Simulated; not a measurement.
# Pd3Tl3Nd3, PBE: a self-consistent calculation at fixed positions

Program: an electronic-structure code (development build), plane waves with its own PAW datasets. The cell is strained, with displaced atoms. It was generated, and needn't be a real material.

## Input

Lengths are in Å, energies in eV and positions fractional. Keys for the starting density, mixing and convergence are left out.

```yaml
crystal:
  lattice:
    - [4.03398, 6.656946, -0.03617]
    - [-3.850157, 6.550816, 0.107035]
    - [-0.071548, 0.020441, 3.904195]
  atoms:
    - { symbol: Pd, position: [0.039031, 0.011943, 0.559523] }
    - { symbol: Tl, position: [0.22094, 0.744722, 0.097719] }
    - { symbol: Tl, position: [0.763662, 0.978079, 0.015024] }
    - { symbol: Tl, position: [0.012655, 0.242122, 0.01476] }
    - { symbol: Nd, position: [0.597093, 0.408953, 0.541202] }
    - { symbol: Nd, position: [0.384513, 0.005499, 0.572667] }
    - { symbol: Nd, position: [0.002497, 0.555529, 0.465955] }
    - { symbol: Pd, position: [0.319584, 0.360851, 0.054962] }
    - { symbol: Pd, position: [0.629115, 0.660095, 0.016376] }
kpoints:
  mp_grid: { grid: [3, 3, 5], shift: [0.0, 0.0, 0.5] }
magnetization:
  spin_polarized: false
scf:
  occupations: { method: fermi_dirac }
  lower_state_search: "off"
hamiltonian:
  pseudopotentials: { kind: paw }
  xc: pbe
basis:
  ecutwfc: 420
```

## Result

- Free energy: -77242.9073 eV per cell, -8582.5453 eV per atom (its zero depends on the PAW datasets)
- Energy extrapolated to zero smearing: -77241.9947 eV per cell
- Valence electrons: 135
- k-points at the start of the run: 23
- Spin: not polarised

Electrons near each atom are the smooth valence density's integral over a sphere (radii in Å: Pd 1.40, Tl 1.40, Nd 1.40). The spheres may overlap, only waves up to 11 Å⁻¹ are summed, and the values aren't ionic charges.

| Atom | Electrons |
|---|---|
| Pd 1 | 17.61 |
| Tl 2 | 11.55 |
| Tl 3 | 11.36 |
| Tl 4 | 11.64 |
| Nd 5 | 11.59 |
| Nd 6 | 11.61 |
| Nd 7 | 11.62 |
| Pd 8 | 17.39 |
| Pd 9 | 17.33 |

Long-wave Fourier components of the smooth valence density, as its integral over the cell times exp(-iG·r), in electrons:

| h k l | d, Å | Re | Im |
|---|---|---|---|
| 1 0 0 | 6.849 | 5.29 | -9.00 |
| 0 1 0 | 6.684 | -0.79 | -1.14 |
| 1 1 0 | 6.602 | 6.42 | -7.52 |
| 1 -1 0 | 3.939 | 23.9 | 3.10 |
| 0 0 1 | 3.902 | 14.0 | -3.58 |
| 2 1 0 | 3.888 | 17.6 | -0.22 |
| 1 2 0 | 3.798 | 18.8 | -2.79 |
| 1 0 -1 | 3.429 | -7.61 | 2.62 |
| 0 1 1 | 3.425 | -8.48 | 14.6 |
| 2 0 0 | 3.425 | 6.15 | -11.6 |
| 1 1 1 | 3.376 | -1.19 | 8.75 |
| 1 0 1 | 3.353 | -16.6 | 2.53 |
| 1 1 -1 | 3.343 | -16.8 | 2.49 |
| 0 2 0 | 3.342 | 13.1 | 1.42 |

This state isn't known to be the ground state.
